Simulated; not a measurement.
# Sb2Ir2, PBEsol: a self-consistent calculation at fixed positions

Program: an electronic-structure code (development build), plane waves with its own PAW datasets. The cell is a known structure type with other elements put in, then strained and with its atoms displaced. It was generated, and needn't be a real material.

## Input

Lengths are in Å, energies in eV and positions fractional. Keys for the starting density, mixing and convergence are left out.

```yaml
crystal:
  lattice:
    - [4.258431, 0.130123, 0.022807]
    - [-2.016525, 3.382748, -0.06878]
    - [0.030246, -0.087861, 5.344376]
  atoms:
    - { symbol: Sb, position: [0.315351, 0.648329, 0.230949] }
    - { symbol: Sb, position: [0.653565, 0.314076, 0.768267] }
    - { symbol: Ir, position: [0.993576, 0.977083, 0.007837], spin: 1, spin_axis: [0.31251, -0.39261, -0.86498] }
    - { symbol: Ir, position: [0.971842, 0.996516, 0.53898], spin: 1, spin_axis: [0.77443, -0.58618, -0.23802] }
kpoints:
  mp_grid: { grid: [5, 5, 4], shift: [0.0, 0.5, 0.5] }
magnetization:
  noncollinear: true
  spin_orbit: false
scf:
  occupations: { method: fermi_dirac }
hamiltonian:
  pseudopotentials: { kind: paw }
  xc: pbesol
basis:
  ecutwfc: 420
```

## Result

- Free energy: -36414.2241 eV per cell, -9103.5560 eV per atom (its zero depends on the PAW datasets)
- Energy extrapolated to zero smearing: -36414.1851 eV per cell
- Valence electrons: 64
- k-points at the start of the run: 50
- Spin: spinor wavefunctions, with every site's spin moment under 0.01 μB

Electrons near each atom are the smooth valence density's integral over a sphere (radii in Å: Sb 1.40, Ir 1.40). The spheres may overlap, only waves up to 11 Å⁻¹ are summed, and the values aren't ionic charges.

| Atom | Electrons |
|---|---|
| Sb 1 | 13.23 |
| Sb 2 | 13.34 |
| Ir 3 | 16.34 |
| Ir 4 | 16.15 |

Long-wave Fourier components of the smooth valence density, as the integral over the cell of the density times exp(-iG·r), in electrons:

| h k l | d, Å | Re | Im |
|---|---|---|---|
| 0 0 1 | 5.342 | 3.27 | 2.76 |
| 1 0 0 | 3.724 | 13.6 | 1.61 |
| 1 -1 0 | 3.519 | 12.4 | 0.80 |
| 0 1 0 | 3.441 | 12.7 | 0.70 |
| 1 0 -1 | 3.065 | 15.4 | -1.93 |
| 1 0 1 | 3.045 | -16.4 | -1.07 |
| 1 -1 1 | 2.977 | 13.8 | -0.89 |
| 0 1 -1 | 2.938 | -15.7 | -2.54 |
| 1 -1 -1 | 2.902 | -14.8 | -3.97 |
| 0 1 1 | 2.850 | 13.7 | 4.65 |
| 0 0 2 | 2.671 | 1.01 | -5.15 |
| 1 0 -2 | 2.178 | 20.4 | 5.83 |
| 1 0 2 | 2.163 | 16.1 | -2.06 |
| 1 -1 2 | 2.156 | 21.5 | -3.57 |

This state isn't known to be the ground state.
